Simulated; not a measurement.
# S4Cl4Bi4, r2SCAN: a self-consistent calculation at fixed positions

Program: an electronic-structure code (development build), plane waves with its own PAW datasets. The cell is a crystal's, with a point defect. It was generated, and needn't be a real material.

## Input

Lengths are in Å, energies in eV and positions fractional. Keys for the starting density, mixing and convergence are left out.

```yaml
crystal:
  lattice:
    - [7.439921, -0.031112, 0.024792]
    - [-0.016038, 3.850518, -0.009366]
    - [0.031961, -0.023424, 9.710854]
  atoms:
    - { symbol: S, position: [0.821879, 0.22205, 0.956274] }
    - { symbol: S, position: [0.670532, 0.746517, 0.433688] }
    - { symbol: S, position: [0.325104, 0.253505, 0.55305] }
    - { symbol: S, position: [0.18188, 0.7438, 0.042711] }
    - { symbol: Cl, position: [0.14246, 0.24467, 0.859094] }
    - { symbol: Bi, position: [0.353297, 0.768542, 0.366751] }
    - { symbol: Bi, position: [0.649388, 0.249774, 0.640254] }
    - { symbol: Bi, position: [0.842285, 0.761614, 0.133478] }
    - { symbol: Cl, position: [0.528331, 0.255728, 0.187439] }
    - { symbol: Bi, position: [0.002025, 0.780914, 0.690508] }
    - { symbol: Cl, position: [0.02961, 0.215748, 0.308702] }
    - { symbol: Cl, position: [0.476967, 0.751642, 0.807561] }
kpoints:
  mp_grid: { grid: [3, 5, 2], shift: [0.5, 0.0, 0.5] }
magnetization:
  spin_polarized: false
scf:
  occupations: { method: fermi_dirac }
  lower_state_search: "off"
hamiltonian:
  pseudopotentials: { kind: paw }
  xc: r2scan
basis:
  ecutwfc: 500
```

## Result

- Free energy: -57603.6877 eV per cell, -4800.3073 eV per atom (its zero depends on the PAW datasets)
- Energy extrapolated to zero smearing: -57603.5829 eV per cell
- Valence electrons: 112
- k-points at the start of the run: 15
- Spin: not polarised

Electrons near each atom are the smooth valence density's integral over a sphere (radii in Å: S 1.32, Cl 1.28, Bi 1.40). The spheres may overlap, only waves up to 11 Å⁻¹ are summed, and the values aren't ionic charges.

| Atom | Electrons |
|---|---|
| S 1 | 5.32 |
| S 2 | 5.39 |
| S 3 | 5.38 |
| S 4 | 5.11 |
| Cl 5 | 6.17 |
| Bi 6 | 12.73 |
| Bi 7 | 12.69 |
| Bi 8 | 12.71 |
| Cl 9 | 6.22 |
| Bi 10 | 12.68 |
| Cl 11 | 6.23 |
| Cl 12 | 6.18 |

Long-wave Fourier components of the smooth valence density, as the integral over the cell of the density times exp(-iG·r), in electrons:

| h k l | d, Å | Re | Im |
|---|---|---|---|
| 0 0 1 | 9.711 | -6.81 | 1.57 |
| 1 0 0 | 7.440 | 1.84 | 5.00 |
| 1 0 1 | 5.925 | 11.6 | 8.68 |
| 1 0 -1 | 5.887 | 15.7 | 0.98 |
| 0 0 2 | 4.855 | -11.7 | -9.45 |
| 1 0 2 | 4.078 | 18.0 | -7.20 |
| 1 0 -2 | 4.054 | -24.5 | 5.92 |
| 0 1 0 | 3.850 | 5.11 | 10.1 |
| 2 0 0 | 3.720 | 3.58 | 2.33 |
| 0 1 -1 | 3.585 | -8.46 | 1.38 |
| 0 1 1 | 3.573 | 7.17 | 1.43 |
| 2 0 1 | 3.481 | 13.4 | 9.88 |
| 2 0 -1 | 3.466 | -17.1 | -3.37 |
| 1 -1 0 | 3.431 | -1.59 | -6.78 |

This state isn't known to be the ground state.
